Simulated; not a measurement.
# Mo2Ta2N2, PBE0: a self-consistent calculation at fixed positions

Program: an electronic-structure code (development build), plane waves with its own PAW datasets. The cell is strained, with displaced atoms. It was generated, and needn't be a real material.

## Input

Lengths are in Å, energies in eV and positions fractional. Keys for the starting density, mixing and convergence are left out.

```yaml
crystal:
  lattice:
    - [3.000826, -0.079237, 0.007553]
    - [-0.079237, 3.112286, 0.082048]
    - [0.019122, 0.207717, 7.897716]
  atoms:
    - { symbol: Mo, position: [0.965771, 0.545727, 0.888845], spin: 2.0 }
    - { symbol: Mo, position: [0.488746, 0.995912, 0.084064], spin: 2.0 }
    - { symbol: Ta, position: [0.956352, 0.476437, 0.32561], spin: 0.0 }
    - { symbol: Ta, position: [0.542353, 0.006245, 0.676139], spin: 0.0 }
    - { symbol: "N", position: [0.036939, 0.485186, 0.619667], spin: 0.0 }
    - { symbol: "N", position: [0.494238, 0.981816, 0.384276], spin: 0.0 }
kpoints:
  mp_grid: { grid: [4, 4, 1], shift: [0, 0, 0] }
magnetization:
  spin_polarized: true
scf:
  occupations: { method: fermi_dirac }
hamiltonian:
  pseudopotentials: { kind: paw }
  xc: pbe0
basis:
  ecutwfc: 420
```

## Result

The hybrid ran on the mesh above. Its free energy and density were then corrected to a 6×6×3 mesh, by adding the change that a PBE run showed between the two meshes.

- Free energy: -30547.4606 eV per cell, -5091.2434 eV per atom (its zero depends on the PAW datasets)
- Valence electrons: 64
- k-points at the start of the run: 10
- Spin: collinear
- Total spin moment of the cell: about -0.1 μB

Electrons near each atom are the smooth valence density's integral over a sphere (radii in Å: Mo 1.40, Ta 1.40, N 1.02). The spheres may overlap, only waves up to 11 Å⁻¹ are summed, and the values aren't ionic charges. The spin moments are the program's own, from other spheres that don't overlap.

| Atom | Electrons | Spin moment, μB |
|---|---|---|
| Mo 1 | 13.23 | -0.01 |
| Mo 2 | 12.94 | -0.05 |
| Ta 3 | 11.43 | 0.00 |
| Ta 4 | 11.64 | -0.01 |
| N 5 | 5.12 | 0.00 |
| N 6 | 5.07 | 0.00 |

Long-wave Fourier components of the smooth valence density, as its integral over the cell times exp(-iG·r), in electrons:

| h k l | d, Å | Re | Im |
|---|---|---|---|
| 0 0 1 | 7.889 | 3.38 | 1.93 |
| 0 0 2 | 3.945 | -2.80 | 1.22 |
| 0 1 0 | 3.106 | 0.40 | 1.33 |
| 1 0 0 | 2.998 | -0.27 | 3.74 |
| 0 1 1 | 2.943 | -0.51 | 0.74 |
| 0 1 -1 | 2.839 | 2.27 | 3.83 |
| 1 0 1 | 2.809 | -1.51 | 1.93 |
| 1 0 -1 | 2.796 | 0.07 | -2.01 |
| 0 0 3 | 2.630 | 10.8 | -1.21 |
| 0 1 2 | 2.505 | 0.24 | -12.7 |
| 1 0 2 | 2.395 | -4.10 | 11.0 |
| 0 1 -2 | 2.380 | 3.54 | 13.4 |
| 1 0 -2 | 2.379 | 0.28 | -14.0 |
| 1 -1 0 | 2.215 | -22.6 | -1.29 |

This state isn't known to be the ground state.
